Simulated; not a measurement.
# InSSc3O, r2SCAN0: a self-consistent calculation at fixed positions

Program: an electronic-structure code (development build), plane waves with its own PAW datasets. The cell is a crystal's, with a point defect. It was generated, and needn't be a real material.

## Input

Lengths are in Å, energies in eV and positions fractional. Keys for the starting density, mixing and convergence are left out.

```yaml
crystal:
  lattice:
    - [4.796105, -0.022221, -0.008204]
    - [-0.022221, 4.765654, 0.011973]
    - [-0.008204, 0.011973, 4.796722]
  atoms:
    - { symbol: In, position: [0.994756, 0.002572, 0.994762] }
    - { symbol: S, position: [0.497434, 0.510787, 0.498773] }
    - { symbol: Sc, position: [0.495298, 0.502079, 0.005698] }
    - { symbol: Sc, position: [0.003496, 0.503696, 0.487518] }
    - { symbol: Sc, position: [0.497443, 0.008952, 0.51031] }
    - { symbol: O, position: [0.382668, 0.046592, 0.031008] }
kpoints:
  mp_grid: { grid: [2, 2, 2], shift: [0, 0, 0] }
magnetization:
  spin_polarized: false
scf:
  occupations: { method: gaussian, width: 0.2104 }
hamiltonian:
  pseudopotentials: { kind: paw }
  xc: r2scan0
basis:
  ecutwfc: 500
```

## Result

The hybrid ran on the mesh above. Its free energy and density were then corrected to a 4×4×4 mesh, by adding the change that an r2SCAN run showed between the two meshes.

- Free energy: -13510.1406 eV per cell, -2251.6901 eV per atom (its zero depends on the PAW datasets)
- Valence electrons: 58
- k-points at the start of the run: 8
- Spin: not polarised

Electrons near each atom are the smooth valence density's integral over a sphere (radii in Å: In 1.40, S 1.32, Sc 1.40, O 0.95). The spheres may overlap, only waves up to 11 Å⁻¹ are summed, and the values aren't ionic charges.

| Atom | Electrons |
|---|---|
| In 1 | 11.80 |
| S 2 | 5.94 |
| Sc 3 | 9.65 |
| Sc 4 | 9.59 |
| Sc 5 | 9.64 |
| O 6 | 5.79 |

Long-wave Fourier components of the smooth valence density, as its integral over the cell times exp(-iG·r), in electrons:

| h k l | d, Å | Re | Im |
|---|---|---|---|
| 0 0 1 | 4.797 | 2.69 | -1.18 |
| 1 0 0 | 4.796 | -6.51 | -3.76 |
| 0 1 0 | 4.766 | 2.51 | -1.62 |
| 1 0 -1 | 3.397 | 1.84 | -3.03 |
| 1 -1 0 | 3.396 | 2.18 | -3.64 |
| 0 1 1 | 3.389 | 8.89 | -0.79 |
| 1 0 1 | 3.386 | 0.61 | -2.44 |
| 0 1 -1 | 3.372 | 9.28 | -2.05 |
| 1 1 0 | 3.365 | 0.35 | -1.25 |
| 1 -1 -1 | 2.780 | 20.7 | -3.36 |
| 1 -1 1 | 2.764 | 19.2 | -2.30 |
| 1 1 1 | 2.756 | 17.9 | -1.10 |
| 1 1 -1 | 2.753 | 18.6 | -2.79 |
| 0 0 2 | 2.398 | 26.1 | -1.26 |

This state isn't known to be the ground state.
